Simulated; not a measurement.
# EuGeS4Li2, PBE: a self-consistent calculation at fixed positions

Program: an electronic-structure code (development build), plane waves with its own PAW datasets. The cell matches entry 4000111 of the Crystallography Open Database, at 0.978 times its volume per atom.

## Input

Lengths are in Å, energies in eV and positions fractional. Keys for the starting density, mixing and convergence are left out.

```yaml
crystal:
  lattice:
    - [-3.24828, 3.24828, 3.819695]
    - [3.24828, -3.24828, 3.819695]
    - [3.24828, 3.24828, -3.819695]
  atoms:
    - { symbol: Eu, position: [0.0, 0.0, 0.0] }
    - { symbol: Ge, position: [0.5, 0.5, 0.0] }
    - { symbol: S, position: [0.46722, 0.46722, 0.60724] }
    - { symbol: S, position: [0.53278, 0.14002, 0.0] }
    - { symbol: S, position: [0.85998, 0.85998, 0.39276] }
    - { symbol: S, position: [0.14002, 0.53278, 0.0] }
    - { symbol: Li, position: [0.75, 0.25, 0.5] }
    - { symbol: Li, position: [0.25, 0.75, 0.5] }
kpoints:
  mp_grid: { grid: [4, 4, 4], shift: [0.5, 0.5, 0.5] }
magnetization:
  spin_polarized: false
scf:
  occupations: { method: fermi_dirac }
  lower_state_search: "off"
hamiltonian:
  pseudopotentials: { kind: paw }
  xc: pbe
basis:
  ecutwfc: 420
```

## Result

- Free energy: -17081.9367 eV per cell, -2135.2421 eV per atom (its zero depends on the PAW datasets)
- Energy extrapolated to zero smearing: -17081.4623 eV per cell
- Valence electrons: 61
- k-points at the start of the run: 11
- Spin: not polarised

Electrons near each atom are the smooth valence density's integral over a sphere (radii in Å: Eu 1.40, Ge 1.40, S 1.32, Li 1.40). The spheres may overlap, only waves up to 11 Å⁻¹ are summed, and the values aren't ionic charges.

| Atom | Electrons |
|---|---|
| Eu 1 | 14.68 |
| Ge 2 | 13.52 |
| S 3 | 5.44 |
| S 4 | 5.44 |
| S 5 | 5.44 |
| S 6 | 5.44 |
| Li 7 | 2.89 |
| Li 8 | 2.89 |

Long-wave Fourier components of the smooth valence density, as its integral over the cell times exp(-iG·r), in electrons:

| h k l | d, Å | Re | Im |
|---|---|---|---|
| 0 1 0 | 4.949 | -1.63 | 0.00 |
| 0 1 -1 | 4.949 | -1.63 | 0.00 |
| 1 0 0 | 4.949 | -1.63 | 0.00 |
| 1 0 -1 | 4.949 | -1.63 | 0.00 |
| 0 0 1 | 4.594 | 21.6 | 0.00 |
| 1 -1 0 | 4.594 | 21.6 | 0.00 |
| 1 1 -1 | 3.820 | 11.2 | 0.00 |
| 1 -1 1 | 3.248 | 14.7 | 0.00 |
| 1 -1 -1 | 3.248 | 14.7 | 0.00 |
| 2 0 -1 | 2.937 | 22.2 | -8.16 |
| 0 2 -1 | 2.937 | 22.2 | -8.16 |
| 1 1 0 | 2.937 | 22.2 | 8.16 |
| 1 1 -2 | 2.937 | 22.2 | 8.16 |
| 2 -1 -1 | 2.716 | 1.01 | 4.53 |

This state isn't known to be the ground state.
